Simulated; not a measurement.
# Ru4O8, BLYP +U: a self-consistent calculation at fixed positions

Program: an electronic-structure code (development build), plane waves with its own PAW datasets. The cell is a slab in vacuum. It was generated, and needn't be a real material.

## Input

Lengths are in Å, energies in eV and positions fractional. Keys for the starting density, mixing and convergence are left out.

```yaml
crystal:
  lattice:
    - [7.005532, 0.0, 0.0]
    - [3.512006, -6.054365, 0.0]
    - [0.0, 0.0, 12.179302]
  atoms:
    - { symbol: Ru, position: [0.171607, 0.166906, 0.122536] }
    - { symbol: Ru, position: [0.159182, 0.667394, 0.118431] }
    - { symbol: Ru, position: [0.662953, 0.682189, 0.115931] }
    - { symbol: Ru, position: [0.658343, 0.163509, 0.117665] }
    - { symbol: O, position: [0.403206, 0.396569, 0.036744] }
    - { symbol: O, position: [0.82618, 0.337785, 0.131709] }
    - { symbol: O, position: [0.200199, 0.905788, 0.034738] }
    - { symbol: O, position: [0.90047, 0.692522, 0.037902] }
    - { symbol: O, position: [0.933421, 0.9296, 0.199637] }
    - { symbol: O, position: [0.501222, 0.005525, 0.103609] }
    - { symbol: O, position: [0.138031, 0.429134, 0.199168] }
    - { symbol: O, position: [0.431719, 0.640694, 0.200744] }
kpoints:
  mp_grid: { grid: [3, 3, 1], shift: [0.5, 0.5, 0.0] }
magnetization:
  spin_polarized: false
scf:
  occupations: { method: methfessel_paxton, width: 0.1236 }
  lower_state_search: "off"
hamiltonian:
  pseudopotentials: { kind: paw }
  xc: blyp
  hubbard:
    projectors: all-electron-ortho-atomic
    sites: [{ species: Ru, l: d, u: 2.31, j: 0.64 }]
basis:
  ecutwfc: 420
```

## Result

- Free energy: -28102.4982 eV per cell, -2341.8748 eV per atom (its zero depends on the PAW datasets)
- Energy extrapolated to zero smearing: -28102.5011 eV per cell
- Valence electrons: 112
- k-points at the start of the run: 5
- Spin: not polarised

Electrons near each atom are the smooth valence density's integral over a sphere (radii in Å: Ru 1.40, O 0.95). The spheres may overlap, only waves up to 11 Å⁻¹ are summed, and the values aren't ionic charges.

| Atom | Electrons |
|---|---|
| Ru 1 | 15.00 |
| Ru 2 | 15.28 |
| Ru 3 | 15.06 |
| Ru 4 | 15.10 |
| O 5 | 5.52 |
| O 6 | 5.59 |
| O 7 | 5.48 |
| O 8 | 5.56 |
| O 9 | 5.52 |
| O 10 | 5.73 |
| O 11 | 5.54 |
| O 12 | 5.47 |

Eigenvalues of the Hubbard occupation matrices (for one spin):

- Ru 1 4d: 0.43 0.51 0.63 0.76 0.90
- Ru 2 4d: 0.47 0.47 0.70 0.70 0.78
- Ru 3 4d: 0.43 0.54 0.66 0.73 0.86
- Ru 4 4d: 0.43 0.50 0.65 0.78 0.87

Long-wave Fourier components of the smooth valence density, as its integral over the cell times exp(-iG·r), in electrons:

| h k l | d, Å | Re | Im |
|---|---|---|---|
| 0 0 1 | 12.179 | 76.5 | -70.4 |
| 0 0 2 | 6.090 | 6.88 | -82.8 |
| 1 1 0 | 6.068 | -0.18 | 5.99 |
| 1 0 0 | 6.060 | 1.63 | -5.02 |
| 0 1 0 | 6.054 | -1.27 | 5.13 |
| 1 1 1 | 5.431 | 0.72 | 3.54 |
| 1 1 -1 | 5.431 | -4.25 | 4.76 |
| 1 0 1 | 5.425 | -2.76 | -5.05 |
| 1 0 -1 | 5.425 | 1.50 | -0.88 |
| 0 1 1 | 5.421 | 2.31 | 5.02 |
| 0 1 -1 | 5.421 | -1.22 | 2.04 |
| 1 1 2 | 4.298 | -1.64 | 4.22 |
| 1 1 -2 | 4.298 | -4.48 | -0.49 |
| 1 0 2 | 4.295 | -3.55 | -0.18 |

This state isn't known to be the ground state.
